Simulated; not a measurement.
# YbO6Ba2Re, PBE +U: a self-consistent calculation at fixed positions

Program: an electronic-structure code (development build), plane waves with its own PAW datasets. The cell is a known structure type with other elements put in, at an estimated volume. It was generated, and needn't be a real material.

## Input

Lengths are in Å, energies in eV and positions fractional. Keys for the starting density, mixing and convergence are left out.

```yaml
crystal:
  lattice:
    - [0.0, 4.13031339, 4.13031339]
    - [4.13031339, 0.0, 4.13031339]
    - [4.13031339, 4.13031339, 0.0]
  atoms:
    - { symbol: Yb, position: [0.5, 0.5, 0.5], spin: 1.0 }
    - { symbol: O, position: [0.75, 0.25, 0.25] }
    - { symbol: O, position: [0.25, 0.75, 0.25] }
    - { symbol: O, position: [0.25, 0.75, 0.75] }
    - { symbol: O, position: [0.75, 0.25, 0.75] }
    - { symbol: O, position: [0.25, 0.25, 0.75] }
    - { symbol: O, position: [0.75, 0.75, 0.25] }
    - { symbol: Ba, position: [0.25, 0.25, 0.25] }
    - { symbol: Ba, position: [0.75, 0.75, 0.75] }
    - { symbol: Re, position: [0.0, 0.0, 0.0], spin: -2.0 }
kpoints:
  mp_grid: { grid: [4, 4, 4], shift: [0.0, 0.0, 0.0] }
magnetization:
  spin_polarized: true
scf:
  occupations: { method: fermi_dirac }
hamiltonian:
  pseudopotentials: { kind: paw }
  xc: pbe
  hubbard:
    projectors: all-electron-ortho-atomic
    sites:
      - { species: Yb, l: f, u_eff: 5.16 }
      - { species: O, l: p, u_eff: 0.0 }
    v: [{ species: [Yb, O], l: [f, p], v: 0.97, r_cut: 2.478 }]
basis:
  ecutwfc: 420
```

## Result

- Free energy: -39975.2714 eV per cell, -3997.5271 eV per atom (its zero depends on the PAW datasets)
- Energy extrapolated to zero smearing: -39975.2113 eV per cell
- Valence electrons: 95
- k-points at the start of the run: 36 (the crystal's symmetry wasn't imposed)
- Spin: collinear
- Total spin moment of the cell: about -0.9 μB

Electrons near each atom are the smooth valence density's integral over a sphere (radii in Å: Yb 1.40, O 0.95, Ba 1.40, Re 1.40). The spheres may overlap, only waves up to 11 Å⁻¹ are summed, and the values aren't ionic charges. The spin moments are the program's own, from other spheres that don't overlap.

| Atom | Electrons | Spin moment, μB |
|---|---|---|
| Yb 1 | 22.86 | 0.93 |
| O 2 | 5.71 | -0.04 |
| O 3 | 5.71 | -0.04 |
| O 4 | 5.71 | -0.04 |
| O 5 | 5.71 | -0.04 |
| O 6 | 5.71 | -0.04 |
| O 7 | 5.71 | -0.04 |
| Ba 8 | 7.39 | -0.01 |
| Ba 9 | 7.39 | -0.01 |
| Re 10 | 13.74 | -0.93 |

Long-wave Fourier components of the smooth valence density, as its integral over the cell times exp(-iG·r), in electrons:

| h k l | d, Å | Re | Im |
|---|---|---|---|
| 0 0 1 | 4.769 | -8.76 | 0.00 |
| 0 1 0 | 4.769 | -8.76 | 0.00 |
| 1 0 0 | 4.769 | -8.76 | 0.00 |
| 1 1 1 | 4.769 | -8.76 | 0.00 |
| 0 1 1 | 4.130 | 29.1 | 0.00 |
| 1 0 1 | 4.130 | 29.1 | 0.00 |
| 1 1 0 | 4.130 | 29.1 | 0.00 |
| 0 1 -1 | 2.921 | 21.5 | 0.00 |
| 1 0 -1 | 2.921 | 21.5 | 0.00 |
| 1 1 2 | 2.921 | 21.5 | 0.00 |
| 1 2 1 | 2.921 | 21.5 | 0.00 |
| 1 -1 0 | 2.921 | 21.5 | 0.00 |
| 2 1 1 | 2.921 | 21.5 | 0.00 |
| 0 1 2 | 2.491 | -7.94 | 0.00 |

This state isn't known to be the ground state.
